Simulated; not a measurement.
# Ti2O4, a composed functional: a self-consistent calculation at fixed positions

Program: an electronic-structure code (development build), plane waves with its own PAW datasets. The cell is strained, with displaced atoms. It was generated, and needn't be a real material.

## Input

Lengths are in Å, energies in eV and positions fractional. Keys for the starting density, mixing and convergence are left out.

```yaml
crystal:
  lattice:
    - [-1.84539007, 1.8693432, 4.74736163]
    - [1.98513774, -1.76823514, 4.76271996]
    - [1.80694827, 1.72979333, -4.70717357]
  atoms:
    - { symbol: Ti, position: [0.00179209, 0.99533669, 0.998592], spin: 1.0 }
    - { symbol: Ti, position: [0.74439655, 0.24911193, 0.49823699], spin: 1.0 }
    - { symbol: O, position: [0.17926862, 0.17655779, 6.88e-05] }
    - { symbol: O, position: [0.93264549, 0.43102321, 0.50688548] }
    - { symbol: O, position: [0.571922, 0.07487025, 0.50400152] }
    - { symbol: O, position: [0.82346668, 0.82478523, 0.99903919] }
kpoints:
  mp_grid: { grid: [5, 5, 7], shift: [0.5, 0.0, 0.5] }
magnetization:
  spin_polarized: true
scf:
  occupations: { method: fermi_dirac }
hamiltonian:
  pseudopotentials: { kind: paw }
  xc: { exchange: { pbe: 0.63, rpw86: 0.37 }, correlation: vwn5 }
basis:
  ecutwfc: 420
```

## Result

- Free energy: -7374.7015 eV per cell, -1229.1169 eV per atom (its zero depends on the PAW datasets)
- Energy extrapolated to zero smearing: -7374.7015 eV per cell
- Valence electrons: 48
- k-points at the start of the run: 88
- Spin: collinear, with every site's spin moment under 0.01 μB

Electrons near each atom are the smooth valence density's integral over a sphere (radii in Å: Ti 1.40, O 0.95). The spheres may overlap, only waves up to 11 Å⁻¹ are summed, and the values aren't ionic charges.

| Atom | Electrons |
|---|---|
| Ti 1 | 13.33 |
| Ti 2 | 13.18 |
| O 3 | 6.01 |
| O 4 | 5.92 |
| O 5 | 6.02 |
| O 6 | 5.96 |

Long-wave Fourier components of the smooth valence density, as its integral over the cell times exp(-iG·r), in electrons:

| h k l | d, Å | Re | Im |
|---|---|---|---|
| 1 1 -1 | 4.753 | 0.22 | -0.05 |
| 0 1 0 | 3.557 | 12.5 | -12.2 |
| 1 0 -1 | 3.485 | 12.6 | -12.4 |
| 1 0 0 | 3.390 | 11.9 | 11.8 |
| 0 1 -1 | 3.340 | 12.1 | 12.2 |
| 1 -1 0 | 2.638 | 0.00 | -0.51 |
| 0 0 1 | 2.582 | 0.01 | 0.29 |
| 1 2 -1 | 2.467 | -2.05 | -1.25 |
| 2 1 -1 | 2.405 | -1.17 | 1.78 |
| 2 1 -2 | 2.396 | -1.79 | -1.45 |
| 2 2 -2 | 2.376 | 7.93 | 0.51 |
| 1 2 -2 | 2.352 | -1.62 | 1.94 |
| 0 2 -1 | 2.311 | 2.54 | 0.35 |
| 1 1 0 | 2.304 | 2.33 | 0.55 |

This state isn't known to be the ground state.
